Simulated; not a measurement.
# Ni2Pb2Hf, r2SCAN with spin-orbit coupling: a self-consistent calculation at fixed positions

Program: an electronic-structure code (development build), plane waves with its own PAW datasets. The cell is a known structure type with other elements put in, at an estimated volume. It was generated, and needn't be a real material.

## Input

Lengths are in Å, energies in eV and positions fractional. Keys for the starting density, mixing and convergence are left out.

```yaml
crystal:
  lattice:
    - [0.0, 4.201981, 0.0]
    - [4.201981, 0.0, 0.0]
    - [2.10099, 2.10099, -5.421005]
  atoms:
    - { symbol: Ni, position: [0.75, 0.25, 0.5] }
    - { symbol: Ni, position: [0.25, 0.75, 0.5] }
    - { symbol: Pb, position: [0.375, 0.375, 0.25] }
    - { symbol: Pb, position: [0.625, 0.625, 0.75] }
    - { symbol: Hf, position: [0.0, 0.0, 0.0] }
kpoints:
  mp_grid: { grid: [5, 5, 4], shift: [0.0, 0.0, 0.5] }
magnetization:
  noncollinear: true
  spin_orbit: true
scf:
  occupations: { method: fermi_dirac }
hamiltonian:
  pseudopotentials: { kind: paw_fr }
  xc: r2scan
basis:
  ecutwfc: 500
```

## Result

- Free energy: -51168.1605 eV per cell, -10233.6321 eV per atom (its zero depends on the PAW datasets)
- Energy extrapolated to zero smearing: -51168.1058 eV per cell
- Valence electrons: 90
- k-points at the start of the run: 30
- Spin: spinor wavefunctions, with every site's spin moment under 0.01 μB

Electrons near each atom are the smooth valence density's integral over a sphere (radii in Å: Ni 1.38, Pb 1.40, Hf 1.40). The spheres may overlap, only waves up to 11 Å⁻¹ are summed, and the values aren't ionic charges.

| Atom | Electrons |
|---|---|
| Ni 1 | 17.76 |
| Ni 2 | 17.76 |
| Pb 3 | 12.48 |
| Pb 4 | 12.48 |
| Hf 5 | 23.57 |

Long-wave Fourier components of the smooth valence density, as its integral over the cell times exp(-iG·r), in electrons:

| h k l | d, Å | Re | Im |
|---|---|---|---|
| 0 0 1 | 5.421 | -10.4 | 0.00 |
| 0 1 0 | 3.918 | 6.60 | 0.00 |
| 0 1 1 | 3.918 | 6.60 | 0.00 |
| 1 0 0 | 3.918 | 6.60 | 0.00 |
| 1 0 1 | 3.918 | 6.60 | 0.00 |
| 1 1 1 | 2.971 | 4.74 | 0.00 |
| 1 -1 0 | 2.971 | 4.74 | 0.00 |
| 0 1 2 | 2.740 | 25.8 | 0.00 |
| 0 1 -1 | 2.740 | 25.8 | 0.00 |
| 1 0 2 | 2.740 | 25.8 | 0.00 |
| 1 0 -1 | 2.740 | 25.8 | 0.00 |
| 0 0 2 | 2.711 | 28.6 | 0.00 |
| 1 1 0 | 2.606 | 40.9 | 0.00 |
| 1 1 2 | 2.606 | 40.9 | 0.00 |

This state isn't known to be the ground state.
